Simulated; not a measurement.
# Au4Ce2, LDA: a self-consistent calculation at fixed positions

Program: an electronic-structure code (development build), plane waves with its own PAW datasets. The cell is a known structure type with other elements put in, at an estimated volume. It was generated, and needn't be a real material.

## Input

Lengths are in Å, energies in eV and positions fractional. Keys for the starting density, mixing and convergence are left out.

```yaml
crystal:
  lattice:
    - [4.94336106, 0.0, 0.0]
    - [-2.47168103, 4.28107983, 0.0]
    - [0.0, 0.0, 6.46503597]
  atoms:
    - { symbol: Au, position: [0.3333, 0.6667, 0.25] }
    - { symbol: Au, position: [0.3333, 0.6667, 0.75] }
    - { symbol: Au, position: [0.6666, 0.3333, 0.25] }
    - { symbol: Au, position: [0.6666, 0.3333, 0.75] }
    - { symbol: Ce, position: [0.0, 0.0, 0.0], spin: 1, spin_axis: [1.0, 0.0, 0.0] }
    - { symbol: Ce, position: [0.0, 0.0, 0.5], spin: 1, spin_axis: [1.0, 0.0, 0.0] }
kpoints:
  mp_grid: { grid: [4, 4, 3], shift: [0.0, 0.0, 0.5] }
magnetization:
  noncollinear: true
  spin_orbit: false
scf:
  occupations: { method: fermi_dirac }
hamiltonian:
  pseudopotentials: { kind: paw }
  xc: lda
basis:
  ecutwfc: 420
```

## Result

The moments were held by a constraint that the input above leaves out: spin_locking {"lock_directions": true}.

- Free energy: -64258.5958 eV per cell, -10709.7660 eV per atom (its zero depends on the PAW datasets)
- Energy extrapolated to zero smearing: -64258.3634 eV per cell
- Valence electrons: 100
- k-points at the start of the run: 14
- Spin: spinor wavefunctions
- Total spin moment of the cell: about (2.0, 0.0, 0.0) μB

Electrons near each atom are the smooth valence density's integral over a sphere (radii in Å: Au 1.40, Ce 1.40). The spheres may overlap, only waves up to 11 Å⁻¹ are summed, and the values aren't ionic charges. The spin moments are the program's own, under a smooth weight round each atom that overlaps its neighbours', so an atom can show some of a neighbour's spin and they needn't add up to the total.

| Atom | Electrons | Spin moment (x, y, z), μB |
|---|---|---|
| Au 1 | 17.84 | 0.01, 0.00, 0.00 |
| Au 2 | 17.84 | 0.01, 0.00, 0.00 |
| Au 3 | 17.84 | 0.01, 0.00, 0.00 |
| Au 4 | 17.84 | 0.01, 0.00, 0.00 |
| Ce 5 | 9.32 | 0.73, 0.00, 0.00 |
| Ce 6 | 9.32 | 0.73, 0.00, 0.00 |

Long-wave Fourier components of the smooth valence density, as the integral over the cell of the density times exp(-iG·r), in electrons:

| h k l | d, Å | Re | Im |
|---|---|---|---|
| 0 1 0 | 4.281 | -15.3 | 0.00 |
| 1 0 0 | 4.281 | -15.3 | -0.01 |
| 1 -1 0 | 4.281 | -15.3 | -0.01 |
| 0 0 2 | 3.232 | -39.7 | 0.00 |
| 0 1 2 | 2.580 | 26.8 | 0.00 |
| 0 1 -2 | 2.580 | 26.8 | 0.00 |
| 1 0 2 | 2.580 | 26.8 | 0.01 |
| 1 0 -2 | 2.580 | 26.8 | 0.01 |
| 1 -1 2 | 2.580 | 26.8 | 0.01 |
| 1 -1 -2 | 2.580 | 26.8 | 0.01 |
| 1 1 0 | 2.472 | 44.3 | 0.01 |
| 1 -2 0 | 2.472 | 44.3 | 0.01 |
| 2 -1 0 | 2.472 | 44.3 | 0.02 |
| 0 2 0 | 2.140 | -11.7 | 0.00 |

An open f shell has many self-consistent states, and a run often ends in a higher one.
